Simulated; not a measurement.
# Rb6RhS2, PBE: a self-consistent calculation at fixed positions

Program: an electronic-structure code (development build), plane waves with its own PAW datasets. The cell is a known structure type with other elements put in, then strained and with its atoms displaced. It was generated, and needn't be a real material.

## Input

Lengths are in Å, energies in eV and positions fractional. Keys for the starting density, mixing and convergence are left out.

```yaml
crystal:
  lattice:
    - [4.453891, 7.613046, -0.233301]
    - [-4.692658, 7.750898, -0.194497]
    - [-0.019296, -0.122819, 4.488527]
  atoms:
    - { symbol: Rb, position: [0.266944, 0.760721, 0.973449] }
    - { symbol: Rb, position: [0.725789, 0.021475, 0.999994] }
    - { symbol: Rb, position: [0.033985, 0.239821, 0.036816] }
    - { symbol: Rb, position: [0.58416, 0.395557, 0.558533] }
    - { symbol: Rb, position: [0.442277, 0.976435, 0.525339] }
    - { symbol: Rb, position: [0.013735, 0.618629, 0.555813] }
    - { symbol: Rh, position: [0.985772, 0.032053, 0.477961] }
    - { symbol: S, position: [0.321819, 0.319956, 0.986731] }
    - { symbol: S, position: [0.665489, 0.660119, 0.975647] }
kpoints:
  mp_grid: { grid: [3, 3, 4], shift: [0.5, 0.0, 0.5] }
magnetization:
  spin_polarized: false
scf:
  occupations: { method: fermi_dirac }
  lower_state_search: "off"
hamiltonian:
  pseudopotentials: { kind: paw }
  xc: pbe
basis:
  ecutwfc: 420
```

## Result

- Free energy: -27813.3686 eV per cell, -3090.3743 eV per atom (its zero depends on the PAW datasets)
- Energy extrapolated to zero smearing: -27813.2423 eV per cell
- Valence electrons: 83
- k-points at the start of the run: 18
- Spin: not polarised

Electrons near each atom are the smooth valence density's integral over a sphere (radii in Å: Rb 1.40, Rh 1.40, S 1.32). The spheres may overlap, only waves up to 11 Å⁻¹ are summed, and the values aren't ionic charges.

| Atom | Electrons |
|---|---|
| Rb 1 | 7.49 |
| Rb 2 | 7.51 |
| Rb 3 | 7.52 |
| Rb 4 | 7.47 |
| Rb 5 | 7.48 |
| Rb 6 | 7.46 |
| Rh 7 | 16.08 |
| S 8 | 5.22 |
| S 9 | 5.19 |

Long-wave Fourier components of the smooth valence density, as its integral over the cell times exp(-iG·r), in electrons:

| h k l | d, Å | Re | Im |
|---|---|---|---|
| 0 1 0 | 7.963 | 14.8 | -2.94 |
| 1 0 0 | 7.749 | 9.98 | 0.05 |
| 1 1 0 | 7.670 | 11.8 | -0.78 |
| 1 -1 0 | 4.572 | 7.97 | 5.02 |
| 1 2 0 | 4.523 | 9.21 | -4.43 |
| 0 0 1 | 4.483 | -4.31 | 3.99 |
| 2 1 0 | 4.405 | 7.67 | 0.30 |
| 0 2 0 | 3.982 | 9.29 | -5.58 |
| 1 1 -1 | 3.967 | -7.35 | -0.27 |
| 1 0 -1 | 3.943 | -8.47 | 1.58 |
| 0 1 -1 | 3.941 | -4.86 | 4.80 |
| 2 0 0 | 3.874 | 15.0 | -2.88 |
| 0 1 1 | 3.873 | -10.6 | -3.81 |
| 2 2 0 | 3.835 | 11.6 | -3.31 |

This state isn't known to be the ground state.
